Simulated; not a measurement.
# Mg2Bi2Ca, LDA: a self-consistent calculation at fixed positions

Program: an electronic-structure code (development build), plane waves with its own PAW datasets. The cell is strained, with displaced atoms. It was generated, and needn't be a real material.

## Input

Lengths are in Å, energies in eV and positions fractional. Keys for the starting density, mixing and convergence are left out.

```yaml
crystal:
  lattice:
    - [2.312322, 4.052986, 0.004459]
    - [-2.266585, 4.02658, 0.050085]
    - [-0.074083, 0.051131, 7.444825]
  atoms:
    - { symbol: Mg, position: [0.291031, 0.376513, 0.604944] }
    - { symbol: Mg, position: [0.609707, 0.718065, 0.389111] }
    - { symbol: Bi, position: [0.41447, 0.274136, 0.218466] }
    - { symbol: Bi, position: [0.653906, 0.696695, 0.756013] }
    - { symbol: Ca, position: [0.00754, 0.954882, 0.969062] }
kpoints:
  mp_grid: { grid: [5, 5, 3], shift: [0.5, 0.0, 0.0] }
magnetization:
  spin_polarized: false
scf:
  occupations: { method: fermi_dirac }
  lower_state_search: "off"
hamiltonian:
  pseudopotentials: { kind: paw }
  xc: lda
basis:
  ecutwfc: 420
```

## Result

- Free energy: -29749.8567 eV per cell, -5949.9713 eV per atom (its zero depends on the PAW datasets)
- Energy extrapolated to zero smearing: -29749.8558 eV per cell
- Valence electrons: 60
- k-points at the start of the run: 38
- Spin: not polarised

Electrons near each atom are the smooth valence density's integral over a sphere (radii in Å: Mg 1.40, Bi 1.40, Ca 1.40). The spheres may overlap, only waves up to 11 Å⁻¹ are summed, and the values aren't ionic charges.

| Atom | Electrons |
|---|---|
| Mg 1 | 8.96 |
| Mg 2 | 9.07 |
| Bi 3 | 13.11 |
| Bi 4 | 13.17 |
| Ca 5 | 8.49 |

Long-wave Fourier components of the smooth valence density, as its integral over the cell times exp(-iG·r), in electrons:

| h k l | d, Å | Re | Im |
|---|---|---|---|
| 0 0 1 | 7.443 | -2.58 | 1.62 |
| 1 1 0 | 4.039 | -11.0 | 2.77 |
| 1 0 0 | 4.003 | -16.0 | 0.30 |
| 0 1 0 | 3.963 | -5.56 | 3.65 |
| 0 0 2 | 3.722 | -9.41 | -0.42 |
| 1 1 1 | 3.571 | 18.4 | 1.91 |
| 1 0 -1 | 3.541 | 15.2 | -5.21 |
| 0 1 1 | 3.534 | 0.73 | -4.09 |
| 1 1 -1 | 3.530 | 3.40 | 3.71 |
| 1 0 1 | 3.510 | 5.73 | 7.45 |
| 0 1 -1 | 3.464 | 20.8 | 1.63 |
| 1 1 2 | 2.756 | 24.1 | 3.95 |
| 0 1 2 | 2.746 | -8.47 | 6.64 |
| 1 0 -2 | 2.740 | 25.3 | -4.07 |

This state isn't known to be the ground state.
